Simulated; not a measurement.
# Cs4S2, r2SCAN0: a self-consistent calculation at fixed positions

Program: an electronic-structure code (development build), plane waves with its own PAW datasets. The cell matches entry 1537309 of the Crystallography Open Database, at 1.023 times its volume per atom.

## Input

Lengths are in Å, energies in eV and positions fractional. Keys for the starting density, mixing and convergence are left out.

```yaml
crystal:
  lattice:
    - [3.229694, 5.593992, 0.0]
    - [-3.229694, 5.593992, 0.0]
    - [0.0, 0.0, 8.908112]
  atoms:
    - { symbol: Cs, position: [0.0, 0.0, 0.0] }
    - { symbol: Cs, position: [0.0, 0.0, 0.5] }
    - { symbol: S, position: [0.3333, 0.3334, 0.25] }
    - { symbol: S, position: [0.6666, 0.6667, 0.75] }
    - { symbol: Cs, position: [0.6667, 0.6666, 0.25] }
    - { symbol: Cs, position: [0.3334, 0.3333, 0.75] }
kpoints:
  mp_grid: { grid: [2, 2, 1], shift: [0, 0, 0] }
magnetization:
  spin_polarized: false
scf:
  occupations: { method: fermi_dirac }
hamiltonian:
  pseudopotentials: { kind: paw }
  xc: r2scan0
basis:
  ecutwfc: 500
```

## Result

The hybrid ran on the mesh above. Its free energy and density were then corrected to a 3×3×2 mesh, by adding the change that an r2SCAN run showed between the two meshes.

- Free energy: -24561.8952 eV per cell, -4093.6492 eV per atom (its zero depends on the PAW datasets)
- Valence electrons: 48
- k-points at the start of the run: 3
- Spin: not polarised

Electrons near each atom are the smooth valence density's integral over a sphere (radii in Å: Cs 1.40, S 1.32). The spheres may overlap, only waves up to 11 Å⁻¹ are summed, and the values aren't ionic charges.

| Atom | Electrons |
|---|---|
| Cs 1 | 6.66 |
| Cs 2 | 6.66 |
| S 3 | 5.11 |
| S 4 | 5.11 |
| Cs 5 | 6.67 |
| Cs 6 | 6.67 |

Long-wave Fourier components of the smooth valence density, as the integral over the cell of the density times exp(-iG·r), in electrons:

| h k l | d, Å | Re | Im |
|---|---|---|---|
| 0 1 0 | 5.594 | 0.82 | 0.00 |
| 1 0 0 | 5.594 | 0.82 | 0.00 |
| 1 1 0 | 5.594 | 0.82 | 0.00 |
| 0 1 1 | 4.737 | 1.35 | 0.01 |
| 0 1 -1 | 4.737 | -1.35 | -0.01 |
| 1 0 1 | 4.737 | 1.35 | -0.01 |
| 1 0 -1 | 4.737 | -1.35 | 0.01 |
| 1 1 1 | 4.737 | -1.35 | 0.00 |
| 1 1 -1 | 4.737 | 1.35 | 0.00 |
| 0 0 2 | 4.454 | -8.97 | 0.00 |
| 0 1 2 | 3.484 | 15.0 | 0.00 |
| 0 1 -2 | 3.484 | 15.0 | 0.00 |
| 1 0 2 | 3.484 | 15.0 | 0.00 |
| 1 0 -2 | 3.484 | 15.0 | 0.00 |

This state isn't known to be the ground state.
